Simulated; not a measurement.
# S8Na4As4, a composed functional: a self-consistent calculation at fixed positions

Program: an electronic-structure code (development build), plane waves with its own PAW datasets. The cell is a known structure type with other elements put in, at an estimated volume, with no exact symmetry. It was generated, and needn't be a real material.

## Input

Lengths are in Å, energies in eV and positions fractional. Keys for the starting density, mixing and convergence are left out.

```yaml
crystal:
  lattice:
    - [4.42510678, -0.17166279, 4.40951112]
    - [-0.02943289, 11.38500254, -0.43877153]
    - [-3.76711072, -0.15113967, 4.20100855]
  atoms:
    - { symbol: S, position: [0.591153, 0.131692, 0.240833] }
    - { symbol: S, position: [0.404491, 0.621016, 0.269014] }
    - { symbol: S, position: [0.408955, 0.876018, 0.772364] }
    - { symbol: S, position: [0.601456, 0.382762, 0.728611] }
    - { symbol: Na, position: [0.514061, 0.120917, 0.732121] }
    - { symbol: Na, position: [0.493086, 0.622509, 0.776545] }
    - { symbol: Na, position: [0.48841, 0.870857, 0.277678] }
    - { symbol: Na, position: [0.504756, 0.37781, 0.225651] }
    - { symbol: S, position: [0.027475, 0.157394, 0.618383] }
    - { symbol: S, position: [0.985862, 0.662104, 0.867537] }
    - { symbol: S, position: [0.976078, 0.84089, 0.349483] }
    - { symbol: S, position: [0.019064, 0.340814, 0.14082] }
    - { symbol: As, position: [0.960114, 0.144991, 0.219946] }
    - { symbol: As, position: [0.046432, 0.637655, 0.281867] }
    - { symbol: As, position: [0.03943, 0.859106, 0.784427] }
    - { symbol: As, position: [0.972071, 0.362797, 0.727235] }
kpoints:
  mp_grid: { grid: [3, 2, 3], shift: [0.5, 0.5, 0.5] }
magnetization:
  spin_polarized: false
scf:
  occupations: { method: fermi_dirac }
  lower_state_search: "off"
hamiltonian:
  pseudopotentials: { kind: paw }
  xc: { exchange: r2scan, correlation: pbe }
basis:
  ecutwfc: 500
```

## Result

- Free energy: -32668.1889 eV per cell, -2041.7618 eV per atom (its zero depends on the PAW datasets)
- Energy extrapolated to zero smearing: -32668.1888 eV per cell
- Valence electrons: 144
- k-points at the start of the run: 9
- Spin: not polarised

Electrons near each atom are the smooth valence density's integral over a sphere (radii in Å: S 1.32, Na 1.40, As 1.40). The spheres may overlap, only waves up to 11 Å⁻¹ are summed, and the values aren't ionic charges.

| Atom | Electrons |
|---|---|
| S 1 | 5.33 |
| S 2 | 5.35 |
| S 3 | 5.32 |
| S 4 | 5.29 |
| Na 5 | 8.21 |
| Na 6 | 8.21 |
| Na 7 | 8.21 |
| Na 8 | 8.21 |
| S 9 | 5.30 |
| S 10 | 5.32 |
| S 11 | 5.24 |
| S 12 | 5.33 |
| As 13 | 14.01 |
| As 14 | 13.90 |
| As 15 | 13.87 |
| As 16 | 13.82 |

Long-wave Fourier components of the smooth valence density, as the integral over the cell of the density times exp(-iG·r), in electrons:

| h k l | d, Å | Re | Im |
|---|---|---|---|
| 0 1 0 | 11.361 | -1.25 | 0.12 |
| 1 0 0 | 6.231 | 21.9 | -1.53 |
| 0 2 0 | 5.680 | -16.9 | 0.19 |
| 0 0 1 | 5.629 | 0.74 | -0.76 |
| 1 -1 0 | 5.592 | -16.7 | 1.45 |
| 1 1 0 | 5.344 | 15.9 | 0.24 |
| 0 1 -1 | 5.149 | -1.43 | 0.08 |
| 0 1 1 | 4.945 | -2.93 | 0.72 |
| 1 -2 0 | 4.315 | -16.3 | -0.46 |
| 1 0 1 | 4.286 | 0.32 | -0.06 |
| 1 -1 1 | 4.114 | 15.1 | -0.52 |
| 0 2 -1 | 4.104 | 20.4 | -1.03 |
| 1 2 0 | 4.090 | -15.3 | 0.63 |
| 1 0 -1 | 4.076 | 0.89 | 0.36 |

This state isn't known to be the ground state.
